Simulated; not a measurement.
# Ni4As8, revPBE: a self-consistent calculation at fixed positions

Program: an electronic-structure code (development build), plane waves with its own PAW datasets. The cell matches entry 9012502 of the Crystallography Open Database, at 1.015 times its volume per atom.

## Input

Lengths are in Å, energies in eV and positions fractional. Keys for the starting density, mixing and convergence are left out.

```yaml
crystal:
  lattice:
    - [5.798456, 0.0, 0.0]
    - [0.0, 5.798456, 0.0]
    - [0.0, 0.0, 5.798456]
  atoms:
    - { symbol: Ni, position: [0.0, 0.0, 0.0] }
    - { symbol: Ni, position: [0.5, 0.0, 0.5] }
    - { symbol: Ni, position: [0.5, 0.5, 0.0] }
    - { symbol: Ni, position: [0.0, 0.5, 0.5] }
    - { symbol: As, position: [0.38, 0.38, 0.38] }
    - { symbol: As, position: [0.12, 0.62, 0.88] }
    - { symbol: As, position: [0.88, 0.12, 0.62] }
    - { symbol: As, position: [0.62, 0.88, 0.12] }
    - { symbol: As, position: [0.62, 0.62, 0.62] }
    - { symbol: As, position: [0.88, 0.38, 0.12] }
    - { symbol: As, position: [0.12, 0.88, 0.38] }
    - { symbol: As, position: [0.38, 0.12, 0.88] }
kpoints:
  mp_grid: { grid: [3, 3, 3], shift: [0.0, 0.0, 0.0] }
magnetization:
  spin_polarized: false
scf:
  occupations: { method: fermi_dirac, width: 0.0591 }
  lower_state_search: "off"
hamiltonian:
  pseudopotentials: { kind: paw }
  xc: revpbe
basis:
  ecutwfc: 420
```

## Result

- Free energy: -62258.0736 eV per cell, -5188.1728 eV per atom (its zero depends on the PAW datasets)
- Energy extrapolated to zero smearing: -62258.0341 eV per cell
- Valence electrons: 192
- k-points at the start of the run: 4
- Spin: not polarised

Electrons near each atom are the smooth valence density's integral over a sphere (radii in Å: Ni 1.38, As 1.40). The spheres may overlap, only waves up to 11 Å⁻¹ are summed, and the values aren't ionic charges.

| Atom | Electrons |
|---|---|
| Ni 1 | 17.94 |
| Ni 2 | 17.94 |
| Ni 3 | 17.94 |
| Ni 4 | 17.94 |
| As 5 | 14.15 |
| As 6 | 14.15 |
| As 7 | 14.15 |
| As 8 | 14.15 |
| As 9 | 14.15 |
| As 10 | 14.15 |
| As 11 | 14.15 |
| As 12 | 14.15 |

Long-wave Fourier components of the smooth valence density, as the integral over the cell of the density times exp(-iG·r), in electrons:

| h k l | d, Å | Re | Im |
|---|---|---|---|
| 1 1 1 | 3.348 | 24.0 | 0.00 |
| 1 1 -1 | 3.348 | 24.0 | 0.00 |
| 1 -1 1 | 3.348 | 24.0 | 0.00 |
| 1 -1 -1 | 3.348 | 24.0 | 0.00 |
| 0 0 2 | 2.899 | 58.5 | 0.00 |
| 0 2 0 | 2.899 | 58.5 | 0.00 |
| 2 0 0 | 2.899 | 58.5 | 0.00 |
| 0 2 1 | 2.593 | 49.3 | 0.00 |
| 0 2 -1 | 2.593 | -49.3 | 0.00 |
| 1 0 2 | 2.593 | 49.3 | 0.00 |
| 1 0 -2 | 2.593 | -49.3 | 0.00 |
| 2 1 0 | 2.593 | 49.3 | 0.00 |
| 2 -1 0 | 2.593 | -49.3 | 0.00 |
| 1 1 2 | 2.367 | -33.3 | 0.00 |

This state isn't known to be the ground state. Spin polarisation was switched off, and a magnetic state may lie much lower.
